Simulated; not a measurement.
# Ge, PBE: a self-consistent calculation at fixed positions

Program: an electronic-structure code (development build), plane waves with its own PAW datasets. The cell is a known structure type with other elements put in, at an estimated volume. It was generated, and needn't be a real material.

## Input

Lengths are in Å, energies in eV and positions fractional. Keys for the starting density, mixing and convergence are left out.

```yaml
crystal:
  lattice:
    - [0.0, 2.584151, 2.584151]
    - [2.584151, 0.0, 2.584151]
    - [2.584151, 2.584151, 0.0]
  atoms:
    - { symbol: Ge, position: [0.0, 0.0, 0.0] }
kpoints:
  mp_grid: { grid: [6, 6, 6], shift: [0.0, 0.0, 0.0] }
magnetization:
  spin_polarized: false
scf:
  occupations: { method: fermi_dirac }
  lower_state_search: "off"
hamiltonian:
  pseudopotentials: { kind: paw }
  xc: pbe
basis:
  ecutwfc: 420
```

## Result

- Free energy: -4293.8239 eV per cell, -4293.8239 eV per atom (its zero depends on the PAW datasets)
- Energy extrapolated to zero smearing: -4293.8059 eV per cell
- Valence electrons: 14
- k-points at the start of the run: 16
- Spin: not polarised

Electrons near each atom are the smooth valence density's integral over a sphere (radii in Å: Ge 1.40). The spheres may overlap, only waves up to 11 Å⁻¹ are summed, and the values aren't ionic charges.

| Atom | Electrons |
|---|---|
| Ge 1 | 12.22 |

Long-wave Fourier components of the smooth valence density, as its integral over the cell times exp(-iG·r), in electrons:

| h k l | d, Å | Re | Im |
|---|---|---|---|
| 0 0 1 | 2.984 | 9.50 | 0.00 |
| 0 1 0 | 2.984 | 9.50 | 0.00 |
| 1 0 0 | 2.984 | 9.50 | 0.00 |
| 1 1 1 | 2.984 | 9.50 | 0.00 |
| 0 1 1 | 2.584 | 8.73 | 0.00 |
| 1 0 1 | 2.584 | 8.73 | 0.00 |
| 1 1 0 | 2.584 | 8.73 | 0.00 |
| 0 1 -1 | 1.827 | 6.82 | 0.00 |
| 1 0 -1 | 1.827 | 6.82 | 0.00 |
| 1 1 2 | 1.827 | 6.82 | 0.00 |
| 1 2 1 | 1.827 | 6.82 | 0.00 |
| 1 -1 0 | 1.827 | 6.82 | 0.00 |
| 2 1 1 | 1.827 | 6.82 | 0.00 |
| 0 1 2 | 1.558 | 5.88 | 0.00 |

This state isn't known to be the ground state.
